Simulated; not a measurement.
# Co2Be4S8, PBE: a self-consistent calculation at fixed positions

Program: an electronic-structure code (development build), plane waves with its own PAW datasets. The cell is a known structure type with other elements put in, at an estimated volume. It was generated, and needn't be a real material.

## Input

Lengths are in Å, energies in eV and positions fractional. Keys for the starting density, mixing and convergence are left out.

```yaml
crystal:
  lattice:
    - [0.0, 4.813526, 4.813526]
    - [4.813526, 0.0, 4.813526]
    - [4.813526, 4.813526, 0.0]
  atoms:
    - { symbol: Co, position: [0.125, 0.125, 0.125] }
    - { symbol: Co, position: [0.875, 0.875, 0.875] }
    - { symbol: Be, position: [0.5, 0.5, 0.5] }
    - { symbol: Be, position: [0.0, 0.5, 0.5] }
    - { symbol: Be, position: [0.5, 0.5, 0.0] }
    - { symbol: Be, position: [0.5, 0.0, 0.5] }
    - { symbol: S, position: [0.2601, 0.2601, 0.2601] }
    - { symbol: S, position: [0.2803, 0.7399, 0.7399] }
    - { symbol: S, position: [0.2601, 0.2601, 0.7197] }
    - { symbol: S, position: [0.7399, 0.2803, 0.7399] }
    - { symbol: S, position: [0.7197, 0.2601, 0.2601] }
    - { symbol: S, position: [0.7399, 0.7399, 0.7399] }
    - { symbol: S, position: [0.2601, 0.7197, 0.2601] }
    - { symbol: S, position: [0.7399, 0.7399, 0.2803] }
kpoints:
  mp_grid: { grid: [3, 3, 3], shift: [0.0, 0.0, 0.0] }
magnetization:
  spin_polarized: false
scf:
  occupations: { method: fermi_dirac }
  lower_state_search: "off"
hamiltonian:
  pseudopotentials: { kind: paw }
  xc: pbe
basis:
  ecutwfc: 420
```

## Result

- Free energy: -17843.6984 eV per cell, -1274.5499 eV per atom (its zero depends on the PAW datasets)
- Energy extrapolated to zero smearing: -17843.4988 eV per cell
- Valence electrons: 90
- k-points at the start of the run: 4
- Spin: not polarised

Electrons near each atom are the smooth valence density's integral over a sphere (radii in Å: Co 1.39, Be 1.31, S 1.32). The spheres may overlap, only waves up to 11 Å⁻¹ are summed, and the values aren't ionic charges.

| Atom | Electrons |
|---|---|
| Co 1 | 16.71 |
| Co 2 | 16.71 |
| Be 3 | 1.95 |
| Be 4 | 1.95 |
| Be 5 | 1.95 |
| Be 6 | 1.95 |
| S 7 | 5.31 |
| S 8 | 5.31 |
| S 9 | 5.31 |
| S 10 | 5.31 |
| S 11 | 5.31 |
| S 12 | 5.31 |
| S 13 | 5.31 |
| S 14 | 5.31 |

Long-wave Fourier components of the smooth valence density, as its integral over the cell times exp(-iG·r), in electrons:

| h k l | d, Å | Re | Im |
|---|---|---|---|
| 0 1 0 | 5.558 | 15.4 | 0.00 |
| 1 0 0 | 5.558 | 15.4 | 0.00 |
| 1 1 1 | 5.558 | -15.4 | 0.00 |
| 0 0 1 | 5.558 | 15.4 | 0.00 |
| 0 1 -1 | 3.404 | 26.8 | 0.00 |
| 1 0 -1 | 3.404 | 26.8 | 0.00 |
| 1 1 2 | 3.404 | -26.8 | 0.00 |
| 1 2 1 | 3.404 | -26.8 | 0.00 |
| 1 -1 0 | 3.404 | 26.8 | 0.00 |
| 2 1 1 | 3.404 | -26.8 | 0.00 |
| 0 2 1 | 2.903 | -17.7 | 0.00 |
| 1 2 0 | 2.903 | -17.7 | 0.00 |
| 1 2 2 | 2.903 | -17.7 | 0.00 |
| 2 0 1 | 2.903 | -17.7 | 0.00 |

This state isn't known to be the ground state.
